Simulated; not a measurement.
# La2I6Br, a composed functional: a self-consistent calculation at fixed positions

Program: an electronic-structure code (development build), plane waves with its own PAW datasets. The cell is a crystal's, with a point defect. It was generated, and needn't be a real material.

## Input

Lengths are in Å, energies in eV and positions fractional. Keys for the starting density, mixing and convergence are left out.

```yaml
crystal:
  lattice:
    - [3.853655, 6.693887, -0.011877]
    - [-3.866748, 6.701446, 0.013227]
    - [-0.022992, 0.000714, 7.078959]
  atoms:
    - { symbol: La, position: [0.000307, 0.993514, 0.976368] }
    - { symbol: La, position: [0.997343, 0.995812, 0.506383] }
    - { symbol: I, position: [0.31343, 0.680337, 0.256371] }
    - { symbol: I, position: [0.325181, 0.003467, 0.749225] }
    - { symbol: I, position: [0.01003, 0.337149, 0.260454] }
    - { symbol: I, position: [0.681374, 0.321795, 0.746807] }
    - { symbol: I, position: [0.687931, 0.990508, 0.261669] }
    - { symbol: I, position: [0.992484, 0.673475, 0.737399] }
    - { symbol: Br, position: [0.3497, 0.337366, 0.978759] }
kpoints:
  mp_grid: { grid: [3, 3, 3], shift: [0.5, 0.0, 0.0] }
magnetization:
  spin_polarized: false
scf:
  occupations: { method: fermi_dirac, width: 0.0273 }
  lower_state_search: "off"
hamiltonian:
  pseudopotentials: { kind: paw }
  xc:
    exchange: { pbe: { weight: 1.0, kappa: 0.745, mu: 0.226 } }
    correlation: pbe
basis:
  ecutwfc: 420
```

## Result

- Free energy: -60408.1699 eV per cell, -6712.0189 eV per atom (its zero depends on the PAW datasets)
- Energy extrapolated to zero smearing: -60408.1605 eV per cell
- Valence electrons: 131
- k-points at the start of the run: 14
- Spin: not polarised

Electrons near each atom are the smooth valence density's integral over a sphere (radii in Å: La 1.40, I 1.40, Br 1.40). The spheres may overlap, only waves up to 11 Å⁻¹ are summed, and the values aren't ionic charges.

| Atom | Electrons |
|---|---|
| La 1 | 8.25 |
| La 2 | 8.31 |
| I 3 | 15.14 |
| I 4 | 15.14 |
| I 5 | 15.08 |
| I 6 | 15.15 |
| I 7 | 15.15 |
| I 8 | 15.16 |
| Br 9 | 6.01 |

Long-wave Fourier components of the smooth valence density, as its integral over the cell times exp(-iG·r), in electrons:

| h k l | d, Å | Re | Im |
|---|---|---|---|
| 0 0 1 | 7.079 | 1.48 | 2.40 |
| 1 1 0 | 6.698 | 15.0 | 7.38 |
| 0 1 0 | 6.694 | 16.4 | -3.26 |
| 1 0 0 | 6.683 | 19.1 | -4.58 |
| 0 1 1 | 4.878 | 0.06 | -2.94 |
| 1 0 -1 | 4.873 | -3.15 | -4.31 |
| 1 1 1 | 4.866 | 0.16 | 4.99 |
| 1 1 -1 | 4.865 | -2.84 | 1.99 |
| 0 1 -1 | 4.850 | -5.03 | -6.36 |
| 1 0 1 | 4.846 | -5.44 | -5.24 |
| 1 2 0 | 3.869 | -19.0 | 1.15 |
| 2 1 0 | 3.862 | -23.0 | 1.03 |
| 1 -1 0 | 3.860 | -20.4 | -0.71 |
| 0 0 2 | 3.539 | -55.1 | 3.81 |

This state isn't known to be the ground state.
